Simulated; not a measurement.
# S2O4, PBEsol: a self-consistent calculation at fixed positions

Program: an electronic-structure code (development build), plane waves with its own PAW datasets. The cell is strained, with displaced atoms. It was generated, and needn't be a real material.

## Input

Lengths are in Å, energies in eV and positions fractional. Keys for the starting density, mixing and convergence are left out.

```yaml
crystal:
  lattice:
    - [-5.95755, -0.048485, -0.01409]
    - [-0.016597, -2.963428, 3.021013]
    - [0.03085, 2.949493, 3.007532]
  atoms:
    - { symbol: S, position: [0.987228, 0.997637, 0.985626] }
    - { symbol: S, position: [0.48053, 0.517775, 0.493509] }
    - { symbol: O, position: [0.865278, 0.969673, 0.277546] }
    - { symbol: O, position: [0.12456, 0.248187, 0.963118] }
    - { symbol: O, position: [0.639853, 0.466772, 0.73478] }
    - { symbol: O, position: [0.347089, 0.763352, 0.463681] }
kpoints:
  mp_grid: { grid: [3, 4, 4], shift: [0.0, 0.0, 0.0] }
magnetization:
  spin_polarized: false
scf:
  occupations: { method: fermi_dirac }
  lower_state_search: "off"
hamiltonian:
  pseudopotentials: { kind: paw }
  xc: pbesol
total_charge: 2
basis:
  ecutwfc: 420
```

## Result

- Free energy: -4007.1273 eV per cell, -667.8545 eV per atom (its zero depends on the PAW datasets)
- Energy extrapolated to zero smearing: -4007.0303 eV per cell
- Valence electrons: 34
- k-points at the start of the run: 26
- Spin: not polarised

Electrons near each atom are the smooth valence density's integral over a sphere (radii in Å: S 1.32, O 0.95). The spheres may overlap, only waves up to 11 Å⁻¹ are summed, and the values aren't ionic charges.

| Atom | Electrons |
|---|---|
| S 1 | 7.93 |
| S 2 | 8.42 |
| O 3 | 5.69 |
| O 4 | 5.87 |
| O 5 | 5.77 |
| O 6 | 5.94 |

Long-wave Fourier components of the smooth valence density, as its integral over the cell times exp(-iG·r), in electrons:

| h k l | d, Å | Re | Im |
|---|---|---|---|
| 1 0 0 | 5.957 | 0.94 | -0.21 |
| 0 1 0 | 4.231 | 0.55 | 0.31 |
| 0 0 1 | 4.211 | -1.39 | 0.23 |
| 1 0 -1 | 3.463 | 11.3 | 4.46 |
| 1 1 0 | 3.463 | 11.9 | -4.99 |
| 1 -1 0 | 3.436 | 10.5 | 5.18 |
| 1 0 1 | 3.415 | 10.7 | -4.20 |
| 0 1 1 | 3.014 | 7.73 | -17.0 |
| 2 0 0 | 2.978 | 1.69 | 0.67 |
| 0 1 -1 | 2.956 | 0.21 | -0.57 |
| 1 -1 -1 | 2.695 | -0.23 | 0.10 |
| 1 1 1 | 2.684 | -0.49 | -0.62 |
| 1 1 -1 | 2.665 | -12.4 | -0.35 |
| 1 -1 1 | 2.631 | 11.2 | 0.70 |

This state isn't known to be the ground state.
